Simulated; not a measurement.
# IrF5Ba, PBE: a self-consistent calculation at fixed positions

Program: an electronic-structure code (development build), plane waves with its own PAW datasets. The cell is a crystal's, with a point defect. It was generated, and needn't be a real material.

## Input

Lengths are in Å, energies in eV and positions fractional. Keys for the starting density, mixing and convergence are left out.

```yaml
crystal:
  lattice:
    - [3.971341, 2.166997, 2.722827]
    - [-3.751416, 2.216426, 2.344303]
    - [0.152769, -4.366104, 2.518341]
  atoms:
    - { symbol: Ir, position: [0.994004, 0.998917, 0.997204] }
    - { symbol: F, position: [0.234076, 0.314096, 0.911215] }
    - { symbol: F, position: [0.342404, 0.939081, 0.218902] }
    - { symbol: F, position: [0.76413, 0.678633, 0.080029] }
    - { symbol: F, position: [0.064653, 0.737172, 0.711814] }
    - { symbol: F, position: [0.680242, 0.071477, 0.77433] }
    - { symbol: Ba, position: [0.474786, 0.496689, 0.51832] }
kpoints:
  mp_grid: { grid: [4, 4, 4], shift: [0.5, 0.0, 0.5] }
magnetization:
  spin_polarized: false
scf:
  occupations: { method: fermi_dirac }
  lower_state_search: "off"
hamiltonian:
  pseudopotentials: { kind: paw }
  xc: pbe
basis:
  ecutwfc: 420
```

## Result

- Free energy: -21927.9983 eV per cell, -3132.5712 eV per atom (its zero depends on the PAW datasets)
- Energy extrapolated to zero smearing: -21927.9760 eV per cell
- Valence electrons: 62
- k-points at the start of the run: 32
- Spin: not polarised

Electrons near each atom are the smooth valence density's integral over a sphere (radii in Å: Ir 1.40, F 0.96, Ba 1.40). The spheres may overlap, only waves up to 11 Å⁻¹ are summed, and the values aren't ionic charges.

| Atom | Electrons |
|---|---|
| Ir 1 | 16.13 |
| F 2 | 6.71 |
| F 3 | 6.64 |
| F 4 | 6.70 |
| F 5 | 6.74 |
| F 6 | 6.67 |
| Ba 7 | 7.26 |

Long-wave Fourier components of the smooth valence density, as its integral over the cell times exp(-iG·r), in electrons:

| h k l | d, Å | Re | Im |
|---|---|---|---|
| 1 0 0 | 5.199 | 8.07 | -2.68 |
| 0 0 1 | 4.939 | 19.2 | 7.61 |
| 0 1 0 | 4.811 | 13.2 | 5.95 |
| 1 -1 0 | 3.847 | 14.8 | -4.22 |
| 0 1 -1 | 3.823 | 9.53 | -0.20 |
| 1 0 -1 | 3.779 | 17.0 | -4.08 |
| 1 0 1 | 3.411 | 11.8 | 7.36 |
| 1 1 0 | 3.282 | 4.36 | 6.44 |
| 0 1 1 | 3.163 | 16.2 | -2.00 |
| 1 -1 1 | 3.150 | 9.11 | -0.80 |
| 1 1 -1 | 3.014 | 14.3 | -5.06 |
| 1 -1 -1 | 2.932 | 18.2 | 2.27 |
| 2 0 0 | 2.600 | -0.74 | -1.57 |
| 1 1 1 | 2.519 | -18.4 | 1.06 |

This state isn't known to be the ground state.
